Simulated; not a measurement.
# Be8Fe4, r2SCAN: a self-consistent calculation at fixed positions

Program: an electronic-structure code (development build), plane waves with its own PAW datasets. The cell is a slab in vacuum. It was generated, and needn't be a real material.

## Input

Lengths are in Å, energies in eV and positions fractional. Keys for the starting density, mixing and convergence are left out.

```yaml
crystal:
  lattice:
    - [8.056233, 0.0, 0.0]
    - [-1.11833, 4.11403, 0.0]
    - [0.0, 0.0, 19.58859197]
  atoms:
    - { symbol: Be, position: [0.842046, 0.51108, 0.48711791] }
    - { symbol: Be, position: [0.268976, 0.712019, 0.45697691] }
    - { symbol: Be, position: [0.965812, 0.836236, 0.56077008] }
    - { symbol: Be, position: [0.30948, 0.225014, 0.46467335] }
    - { symbol: Be, position: [0.797278, 0.963603, 0.4805261] }
    - { symbol: Be, position: [0.378081, 0.562753, 0.5249398] }
    - { symbol: Be, position: [0.055829, 0.897291, 0.47459952] }
    - { symbol: Be, position: [0.689327, 0.67345, 0.54523645] }
    - { symbol: Fe, position: [0.10272, 0.42175, 0.54087274] }
    - { symbol: Fe, position: [0.559817, 0.143625, 0.49994968] }
    - { symbol: Fe, position: [0.551869, 0.578319, 0.43392603] }
    - { symbol: Fe, position: [0.260428, 0.981553, 0.56607397] }
kpoints:
  mp_grid: { grid: [3, 5, 1], shift: [0.0, 0.0, 0.0] }
magnetization:
  spin_polarized: false
scf:
  occupations: { method: fermi_dirac, width: 0.0658 }
  lower_state_search: "off"
hamiltonian:
  pseudopotentials: { kind: paw }
  xc: r2scan
efield:
  axis: 3
  dipole_correction: true
basis:
  ecutwfc: 500
```

## Result

- Free energy: -18674.8028 eV per cell, -1556.2336 eV per atom (its zero depends on the PAW datasets)
- Energy extrapolated to zero smearing: -18674.7146 eV per cell
- Valence electrons: 80
- k-points at the start of the run: 8
- Spin: not polarised

Electrons near each atom are the smooth valence density's integral over a sphere (radii in Å: Be 1.31, Fe 1.40). The spheres may overlap, only waves up to 11 Å⁻¹ are summed, and the values aren't ionic charges.

| Atom | Electrons |
|---|---|
| Be 1 | 2.23 |
| Be 2 | 2.20 |
| Be 3 | 2.19 |
| Be 4 | 2.47 |
| Be 5 | 2.25 |
| Be 6 | 2.51 |
| Be 7 | 2.24 |
| Be 8 | 2.05 |
| Fe 9 | 15.76 |
| Fe 10 | 15.76 |
| Fe 11 | 15.60 |
| Fe 12 | 15.64 |

Long-wave Fourier components of the smooth valence density, as its integral over the cell times exp(-iG·r), in electrons:

| h k l | d, Å | Re | Im |
|---|---|---|---|
| 0 0 1 | 19.589 | -75.4 | 3.95 |
| 0 0 2 | 9.794 | 62.6 | -7.35 |
| 1 0 0 | 7.774 | -15.2 | -13.9 |
| 1 0 1 | 7.226 | 23.6 | 20.9 |
| 1 0 -1 | 7.226 | 5.08 | 4.19 |
| 0 0 3 | 6.529 | -44.8 | 9.80 |
| 1 0 2 | 6.089 | -28.8 | -24.2 |
| 1 0 -2 | 6.089 | 4.91 | 6.26 |
| 1 0 3 | 5.000 | 30.0 | 23.3 |
| 1 0 -3 | 5.000 | -12.8 | -15.6 |
| 0 0 4 | 4.897 | 25.6 | -11.2 |
| 1 0 4 | 4.144 | -27.6 | -19.0 |
| 1 0 -4 | 4.144 | 17.3 | 22.2 |
| 0 1 0 | 4.114 | -2.20 | -5.86 |

This state isn't known to be the ground state.
